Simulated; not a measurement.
# F4Bi3, a composed functional: a self-consistent calculation at fixed positions

Program: an electronic-structure code (development build), plane waves with its own PAW datasets. The cell is a crystal's, with a point defect. It was generated, and needn't be a real material.

## Input

Lengths are in Å, energies in eV and positions fractional. Keys for the starting density, mixing and convergence are left out.

```yaml
crystal:
  lattice:
    - [5.336076, -0.012862, 0.014228]
    - [-0.015128, 6.278912, -0.012594]
    - [0.014247, -0.010722, 5.323497]
  atoms:
    - { symbol: F, position: [0.22361, 0.841718, 0.641133] }
    - { symbol: F, position: [0.739015, 0.851658, 0.330367] }
    - { symbol: Bi, position: [0.780691, 0.476665, 0.274809] }
    - { symbol: Bi, position: [0.245705, 0.992206, 0.226018] }
    - { symbol: Bi, position: [0.703204, 0.951507, 0.790749] }
    - { symbol: F, position: [0.250964, 0.583363, 0.185216] }
    - { symbol: F, position: [0.760408, 0.515924, 0.75468] }
kpoints:
  mp_grid: { grid: [2, 2, 2], shift: [0, 0, 0] }
magnetization:
  spin_polarized: false
scf:
  occupations: { method: fermi_dirac, width: 0.0415 }
hamiltonian:
  pseudopotentials: { kind: paw }
  xc:
    exchange: pbe
    correlation: pbe
    exx: { coeff: 0.483, omega: 0.312 }
total_charge: 1
basis:
  ecutwfc: 420
```

## Result

The hybrid ran on the mesh above. Its free energy and density were then corrected to a 4×3×4 mesh, by adding the change that a PBE run showed between the two meshes.

- Free energy: -40442.9978 eV per cell, -5777.5711 eV per atom (its zero depends on the PAW datasets)
- Valence electrons: 72
- k-points at the start of the run: 8
- Spin: not polarised

Electrons near each atom are the smooth valence density's integral over a sphere (radii in Å: F 0.96, Bi 1.40). The spheres may overlap, only waves up to 11 Å⁻¹ are summed, and the values aren't ionic charges.

| Atom | Electrons |
|---|---|
| F 1 | 6.66 |
| F 2 | 6.71 |
| Bi 3 | 12.16 |
| Bi 4 | 12.37 |
| Bi 5 | 12.31 |
| F 6 | 6.66 |
| F 7 | 6.66 |

Long-wave Fourier components of the smooth valence density, as its integral over the cell times exp(-iG·r), in electrons:

| h k l | d, Å | Re | Im |
|---|---|---|---|
| 0 1 0 | 6.279 | 7.15 | 17.6 |
| 1 0 0 | 5.336 | 0.17 | 10.7 |
| 0 0 1 | 5.323 | -1.54 | -11.6 |
| 1 -1 0 | 4.076 | -6.27 | -10.3 |
| 0 1 -1 | 4.069 | 0.64 | -10.3 |
| 1 1 0 | 4.056 | -2.61 | -11.4 |
| 0 1 1 | 4.053 | -2.13 | 3.56 |
| 1 0 1 | 3.779 | -12.2 | -5.04 |
| 1 0 -1 | 3.759 | 9.14 | 1.17 |
| 1 -1 1 | 3.247 | -7.72 | 3.24 |
| 1 1 1 | 3.229 | -9.43 | 3.45 |
| 1 -1 -1 | 3.226 | 7.21 | 5.82 |
| 1 1 -1 | 3.224 | 7.50 | 3.60 |
| 0 2 0 | 3.139 | 27.2 | 12.2 |

This state isn't known to be the ground state.
